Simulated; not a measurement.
# Li2Br2, PBE: a self-consistent calculation at fixed positions

Program: an electronic-structure code (development build), plane waves with its own PAW datasets. The cell is a known structure type with other elements put in, at an estimated volume. It was generated, and needn't be a real material.

## Input

Lengths are in Å, energies in eV and positions fractional. Keys for the starting density, mixing and convergence are left out.

```yaml
crystal:
  lattice:
    - [1.844947, 3.195541, 0.0]
    - [-1.844947, 3.195541, 0.0]
    - [0.0, 0.0, 6.160473]
  atoms:
    - { symbol: Li, position: [0.0, 0.0, 0.0] }
    - { symbol: Li, position: [0.0, 0.0, 0.5] }
    - { symbol: Br, position: [0.33333, 0.33334, 0.25] }
    - { symbol: Br, position: [0.66666, 0.66667, 0.75] }
kpoints:
  mp_grid: { grid: [6, 6, 3], shift: [0.0, 0.0, 0.0] }
magnetization:
  spin_polarized: false
scf:
  occupations: { method: fermi_dirac }
  lower_state_search: "off"
hamiltonian:
  pseudopotentials: { kind: paw }
  xc: pbe
basis:
  ecutwfc: 420
```

## Result

- Free energy: -5981.7408 eV per cell, -1495.4352 eV per atom (its zero depends on the PAW datasets)
- Energy extrapolated to zero smearing: -5981.7408 eV per cell
- Valence electrons: 20
- k-points at the start of the run: 14
- Spin: not polarised

Electrons near each atom are the smooth valence density's integral over a sphere (radii in Å: Li 1.40, Br 1.40). The spheres may overlap, only waves up to 11 Å⁻¹ are summed, and the values aren't ionic charges.

| Atom | Electrons |
|---|---|
| Li 1 | 2.77 |
| Li 2 | 2.77 |
| Br 3 | 6.18 |
| Br 4 | 6.18 |

Long-wave Fourier components of the smooth valence density, as its integral over the cell times exp(-iG·r), in electrons:

| h k l | d, Å | Re | Im |
|---|---|---|---|
| 0 1 0 | 3.196 | 0.55 | 0.00 |
| 1 0 0 | 3.196 | 0.55 | 0.00 |
| 1 1 0 | 3.196 | 0.55 | 0.00 |
| 0 0 2 | 3.080 | -2.39 | 0.00 |
| 0 1 1 | 2.837 | -4.48 | 0.00 |
| 0 1 -1 | 2.837 | 4.48 | 0.00 |
| 1 0 1 | 2.837 | -4.48 | 0.00 |
| 1 0 -1 | 2.837 | 4.48 | 0.00 |
| 1 1 1 | 2.837 | 4.48 | 0.00 |
| 1 1 -1 | 2.837 | -4.48 | 0.00 |
| 0 1 2 | 2.218 | 4.37 | 0.00 |
| 0 1 -2 | 2.218 | 4.37 | 0.00 |
| 1 0 2 | 2.218 | 4.37 | 0.00 |
| 1 0 -2 | 2.218 | 4.37 | 0.00 |

This state isn't known to be the ground state.
